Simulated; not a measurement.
# Rb2TeBr6, PBE: a self-consistent calculation at fixed positions

Program: an electronic-structure code (development build), plane waves with its own PAW datasets. The cell is a known structure type with other elements put in, at an estimated volume. It was generated, and needn't be a real material.

## Input

Lengths are in Å, energies in eV and positions fractional. Keys for the starting density, mixing and convergence are left out.

```yaml
crystal:
  lattice:
    - [0.0, 5.382943, 5.382943]
    - [5.382943, 0.0, 5.382943]
    - [5.382943, 5.382943, 0.0]
  atoms:
    - { symbol: Rb, position: [0.25, 0.25, 0.25] }
    - { symbol: Rb, position: [0.75, 0.75, 0.75] }
    - { symbol: Te, position: [0.0, 0.0, 0.0] }
    - { symbol: Br, position: [0.76, 0.24, 0.24] }
    - { symbol: Br, position: [0.24, 0.76, 0.24] }
    - { symbol: Br, position: [0.24, 0.76, 0.76] }
    - { symbol: Br, position: [0.76, 0.24, 0.76] }
    - { symbol: Br, position: [0.24, 0.24, 0.76] }
    - { symbol: Br, position: [0.76, 0.76, 0.24] }
kpoints:
  mp_grid: { grid: [3, 3, 3], shift: [0.0, 0.0, 0.0] }
magnetization:
  spin_polarized: false
scf:
  occupations: { method: fermi_dirac }
  lower_state_search: "off"
hamiltonian:
  pseudopotentials: { kind: paw }
  xc: pbe
basis:
  ecutwfc: 420
```

## Result

- Free energy: -30222.6077 eV per cell, -3358.0675 eV per atom (its zero depends on the PAW datasets)
- Energy extrapolated to zero smearing: -30222.6077 eV per cell
- Valence electrons: 76
- k-points at the start of the run: 4
- Spin: not polarised

Electrons near each atom are the smooth valence density's integral over a sphere (radii in Å: Rb 1.40, Te 1.40, Br 1.40). The spheres may overlap, only waves up to 11 Å⁻¹ are summed, and the values aren't ionic charges.

| Atom | Electrons |
|---|---|
| Rb 1 | 7.43 |
| Rb 2 | 7.43 |
| Te 3 | 14.07 |
| Br 4 | 6.11 |
| Br 5 | 6.11 |
| Br 6 | 6.11 |
| Br 7 | 6.11 |
| Br 8 | 6.11 |
| Br 9 | 6.11 |

Long-wave Fourier components of the smooth valence density, as its integral over the cell times exp(-iG·r), in electrons:

| h k l | d, Å | Re | Im |
|---|---|---|---|
| 0 0 1 | 6.216 | 15.8 | 0.00 |
| 0 1 0 | 6.216 | 15.8 | 0.00 |
| 1 0 0 | 6.216 | 15.8 | 0.00 |
| 1 1 1 | 6.216 | 15.8 | 0.00 |
| 0 1 1 | 5.383 | 10.4 | 0.00 |
| 1 0 1 | 5.383 | 10.4 | 0.00 |
| 1 1 0 | 5.383 | 10.4 | 0.00 |
| 0 1 -1 | 3.806 | 13.5 | 0.00 |
| 1 0 -1 | 3.806 | 13.5 | 0.00 |
| 1 1 2 | 3.806 | 13.5 | 0.00 |
| 1 -1 0 | 3.806 | 13.5 | 0.00 |
| 1 2 1 | 3.806 | 13.5 | 0.00 |
| 2 1 1 | 3.806 | 13.5 | 0.00 |
| 1 1 -1 | 3.246 | 9.40 | 0.00 |

This state isn't known to be the ground state.
